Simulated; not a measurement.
# N2CH4, PBE0: a self-consistent calculation at fixed positions

Program: an electronic-structure code (development build), plane waves with its own PAW datasets. The system is an isolated atom, molecule or cluster in a periodic box.

## Input

Lengths are in Å, energies in eV and positions fractional. Keys for the starting density, mixing and convergence are left out.

```yaml
crystal:
  lattice:
    - [12.849786, 0.0, 0.0]
    - [0.0, 11.069406, 0.0]
    - [0.0, 0.0, 12.599189]
  atoms:
    - { symbol: "N", position: [0.490032273, 0.523020017, 0.480013074] }
    - { symbol: C, position: [0.582119736, 0.505247599, 0.441351323] }
    - { symbol: "N", position: [0.445953572, 0.445982987, 0.553992944] }
    - { symbol: H, position: [0.61348292, 0.565142091, 0.382057836] }
    - { symbol: H, position: [0.625393059, 0.434857909, 0.471647398] }
    - { symbol: H, position: [0.492398798, 0.458921508, 0.617942164] }
    - { symbol: H, position: [0.374606941, 0.484314762, 0.574853893] }
kpoints:
  mp_grid: { grid: [1, 1, 1], shift: [0, 0, 0] }
magnetization:
  spin_polarized: false
scf:
  occupations: { method: fermi_dirac }
hamiltonian:
  pseudopotentials: { kind: paw }
  xc: pbe0
basis:
  ecutwfc: 420
```

## Result

- Free energy: -1081.4047 eV per cell, -154.4864 eV per atom (its zero depends on the PAW datasets)
- Valence electrons: 18
- k-points at the start of the run: 1
- Spin: not polarised

Electrons near each atom are the smooth valence density's integral over a sphere (radii in Å: N 1.02, C 1.06, H 0.66). The spheres may overlap, only waves up to 11 Å⁻¹ are summed, and the values aren't ionic charges.

| Atom | Electrons |
|---|---|
| N 1 | 5.47 |
| C 2 | 4.81 |
| N 3 | 5.55 |
| H 4 | 0.89 |
| H 5 | 0.96 |
| H 6 | 0.98 |
| H 7 | 0.92 |

Long-wave Fourier components of the smooth valence density, as its integral over the cell times exp(-iG·r), in electrons:

| h k l | d, Å | Re | Im |
|---|---|---|---|
| 1 0 0 | 12.850 | -16.0 | 0.48 |
| 0 0 1 | 12.599 | -16.4 | -0.23 |
| 0 1 0 | 11.069 | -16.8 | -1.13 |
| 1 0 1 | 8.996 | 16.5 | -0.31 |
| 1 0 -1 | 8.996 | 12.7 | -0.40 |
| 1 1 0 | 8.387 | 14.3 | 0.50 |
| 1 -1 0 | 8.387 | 15.5 | -1.47 |
| 0 1 1 | 8.316 | 16.3 | 1.31 |
| 0 1 -1 | 8.316 | 14.2 | 0.77 |
| 1 1 1 | 6.981 | -15.9 | -0.73 |
| 1 1 -1 | 6.981 | -10.4 | -0.32 |
| 1 -1 1 | 6.981 | -15.0 | 1.27 |
| 1 -1 -1 | 6.981 | -13.3 | 1.23 |
| 2 0 0 | 6.425 | 11.1 | -0.23 |

This state isn't known to be the ground state.
